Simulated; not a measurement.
# O2, PBE: a self-consistent calculation at fixed positions

Program: an electronic-structure code (development build), plane waves with its own PAW datasets. The system is an isolated atom, molecule or cluster in a periodic box.

## Input

Lengths are in Å, energies in eV and positions fractional. Keys for the starting density, mixing and convergence are left out.

```yaml
crystal:
  lattice:
    - [8.854295, 0.0, 0.0]
    - [0.0, 9.779046, 0.0]
    - [0.0, 0.0, 10.625433]
  atoms:
    - { symbol: O, position: [0.297249, 0.265276, 0.742301] }
    - { symbol: O, position: [0.285362, 0.329649, 0.617357] }
kpoints:
  mp_grid: { grid: [1, 1, 1], shift: [0.0, 0.0, 0.0] }
magnetization:
  spin_polarized: false
scf:
  occupations: { method: fermi_dirac }
  lower_state_search: "off"
hamiltonian:
  pseudopotentials: { kind: paw }
  xc: pbe
basis:
  ecutwfc: 420
```

## Result

- Free energy: -1127.7669 eV per cell, -563.8835 eV per atom (its zero depends on the PAW datasets)
- Energy extrapolated to zero smearing: -1127.6283 eV per cell
- Valence electrons: 12
- k-points at the start of the run: 1
- Spin: not polarised

Electrons near each atom are the smooth valence density's integral over a sphere (radii in Å: O 0.95). The spheres may overlap, only waves up to 11 Å⁻¹ are summed, and the values aren't ionic charges.

| Atom | Electrons |
|---|---|
| O 1 | 5.30 |
| O 2 | 5.30 |

Long-wave Fourier components of the smooth valence density, as its integral over the cell times exp(-iG·r), in electrons:

| h k l | d, Å | Re | Im |
|---|---|---|---|
| 0 0 1 | 10.625 | -4.59 | 9.73 |
| 0 1 0 | 9.779 | -3.33 | -10.8 |
| 1 0 0 | 8.854 | -2.94 | -11.1 |
| 0 1 1 | 7.196 | 10.9 | 1.57 |
| 0 1 -1 | 7.196 | -6.88 | 6.27 |
| 1 0 1 | 6.802 | 9.95 | 1.83 |
| 1 0 -1 | 6.802 | -7.98 | 6.72 |
| 1 1 0 | 6.564 | -9.26 | 5.78 |
| 1 -1 0 | 6.564 | 10.7 | 0.42 |
| 1 1 1 | 5.584 | -1.22 | -10.4 |
| 1 1 -1 | 5.584 | 7.67 | 4.94 |
| 1 -1 1 | 5.584 | -4.00 | 7.70 |
| 1 -1 -1 | 5.584 | -4.15 | -9.76 |
| 0 0 2 | 5.313 | -4.78 | -5.81 |

This state isn't known to be the ground state.
